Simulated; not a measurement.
# LaPd2, RPBE: a self-consistent calculation at fixed positions

Program: an electronic-structure code (development build), plane waves with its own PAW datasets. The cell is a known structure type with other elements put in, at an estimated volume. It was generated, and needn't be a real material.

## Input

Lengths are in Å, energies in eV and positions fractional. Keys for the starting density, mixing and convergence are left out.

```yaml
crystal:
  lattice:
    - [0.0, 3.002702, 3.002702]
    - [3.002702, 0.0, 3.002702]
    - [3.002702, 3.002702, 0.0]
  atoms:
    - { symbol: La, position: [0.0, 0.0, 0.0] }
    - { symbol: Pd, position: [0.25, 0.25, 0.25] }
    - { symbol: Pd, position: [0.75, 0.75, 0.75] }
kpoints:
  mp_grid: { grid: [5, 5, 5], shift: [0.0, 0.0, 0.0] }
magnetization:
  spin_polarized: false
scf:
  occupations: { method: fermi_dirac }
  lower_state_search: "off"
hamiltonian:
  pseudopotentials: { kind: paw }
  xc: rpbe
basis:
  ecutwfc: 420
```

## Result

- Free energy: -20218.9700 eV per cell, -6739.6567 eV per atom (its zero depends on the PAW datasets)
- Energy extrapolated to zero smearing: -20218.9314 eV per cell
- Valence electrons: 47
- k-points at the start of the run: 10
- Spin: not polarised

Electrons near each atom are the smooth valence density's integral over a sphere (radii in Å: La 1.40, Pd 1.40). The spheres may overlap, only waves up to 11 Å⁻¹ are summed, and the values aren't ionic charges.

| Atom | Electrons |
|---|---|
| La 1 | 8.96 |
| Pd 2 | 17.69 |
| Pd 3 | 17.69 |

Long-wave Fourier components of the smooth valence density, as its integral over the cell times exp(-iG·r), in electrons:

| h k l | d, Å | Re | Im |
|---|---|---|---|
| 0 1 0 | 3.467 | 5.06 | 0.00 |
| 1 0 0 | 3.467 | 5.06 | 0.00 |
| 0 0 1 | 3.467 | 5.06 | 0.00 |
| 1 1 1 | 3.467 | 5.06 | 0.00 |
| 0 1 1 | 3.003 | -19.2 | 0.00 |
| 1 0 1 | 3.003 | -19.2 | 0.00 |
| 1 1 0 | 3.003 | -19.2 | 0.00 |
| 0 1 -1 | 2.123 | 17.9 | 0.00 |
| 1 0 -1 | 2.123 | 17.9 | 0.00 |
| 1 1 2 | 2.123 | 17.9 | 0.00 |
| 1 2 1 | 2.123 | 17.9 | 0.00 |
| 1 -1 0 | 2.123 | 17.9 | 0.00 |
| 2 1 1 | 2.123 | 17.9 | 0.00 |
| 0 2 1 | 1.811 | 0.79 | 0.00 |

This state isn't known to be the ground state.
